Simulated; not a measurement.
# Rb3Se2O8B, r2SCAN: a self-consistent calculation at fixed positions

Program: an electronic-structure code (development build), plane waves with its own PAW datasets. The cell is a known structure type with other elements put in, then strained and with its atoms displaced. It was generated, and needn't be a real material.

## Input

Lengths are in Å, energies in eV and positions fractional. Keys for the starting density, mixing and convergence are left out.

```yaml
crystal:
  lattice:
    - [5.271133, 3.076988, -0.040058]
    - [5.268183, -3.071955, -0.009109]
    - [3.157251, 0.039349, -7.575688]
  atoms:
    - { symbol: Rb, position: [0.994389, 0.008324, 0.996386] }
    - { symbol: Rb, position: [0.198918, 0.196465, 0.390013] }
    - { symbol: Rb, position: [0.80402, 0.803211, 0.6077] }
    - { symbol: Se, position: [0.427824, 0.42203, 0.768532] }
    - { symbol: Se, position: [0.573795, 0.575239, 0.231891] }
    - { symbol: O, position: [0.695663, 0.272906, 0.313728] }
    - { symbol: O, position: [0.726985, 0.304425, 0.684836] }
    - { symbol: O, position: [0.297946, 0.727754, 0.690631] }
    - { symbol: O, position: [0.27902, 0.694663, 0.313009] }
    - { symbol: O, position: [0.389689, 0.393352, 0.977282] }
    - { symbol: O, position: [0.60641, 0.606248, 0.017856] }
    - { symbol: O, position: [0.281373, 0.290967, 0.73756] }
    - { symbol: O, position: [0.705296, 0.713102, 0.26378] }
    - { symbol: B, position: [0.497908, 0.508105, 0.996869] }
kpoints:
  mp_grid: { grid: [4, 4, 3], shift: [0.5, 0.0, 0.5] }
magnetization:
  spin_polarized: false
scf:
  occupations: { method: fermi_dirac }
  lower_state_search: "off"
hamiltonian:
  pseudopotentials: { kind: paw }
  xc: r2scan
basis:
  ecutwfc: 500
```

## Result

- Free energy: -25484.4226 eV per cell, -1820.3159 eV per atom (its zero depends on the PAW datasets)
- Energy extrapolated to zero smearing: -25484.3363 eV per cell
- Valence electrons: 110
- k-points at the start of the run: 24
- Spin: not polarised

Electrons near each atom are the smooth valence density's integral over a sphere (radii in Å: Rb 1.40, Se 1.40, O 0.95, B 1.15). The spheres may overlap, only waves up to 11 Å⁻¹ are summed, and the values aren't ionic charges.

| Atom | Electrons |
|---|---|
| Rb 1 | 7.46 |
| Rb 2 | 7.46 |
| Rb 3 | 7.46 |
| Se 4 | 19.25 |
| Se 5 | 19.47 |
| O 6 | 5.86 |
| O 7 | 5.89 |
| O 8 | 5.85 |
| O 9 | 5.94 |
| O 10 | 6.22 |
| O 11 | 6.26 |
| O 12 | 5.89 |
| O 13 | 5.96 |
| B 14 | 6.16 |

Long-wave Fourier components of the smooth valence density, as its integral over the cell times exp(-iG·r), in electrons:

| h k l | d, Å | Re | Im |
|---|---|---|---|
| 0 0 1 | 7.561 | 2.98 | 0.34 |
| 0 1 0 | 5.202 | -31.6 | -0.37 |
| 1 0 0 | 5.188 | -31.7 | 0.07 |
| 1 1 1 | 5.081 | -15.9 | -0.14 |
| 1 1 0 | 4.855 | 28.2 | -0.32 |
| 1 0 1 | 4.788 | 7.46 | 0.65 |
| 0 1 1 | 4.752 | 7.61 | -0.19 |
| 0 1 -1 | 3.934 | -22.1 | -0.08 |
| 1 0 -1 | 3.902 | -21.7 | -0.85 |
| 0 0 2 | 3.780 | -29.1 | 0.92 |
| 1 1 2 | 3.779 | -13.5 | 0.51 |
| 1 1 -1 | 3.511 | 34.2 | -0.28 |
| 1 0 2 | 3.429 | 33.9 | -0.08 |
| 0 1 2 | 3.398 | 33.2 | -0.28 |

This state isn't known to be the ground state.
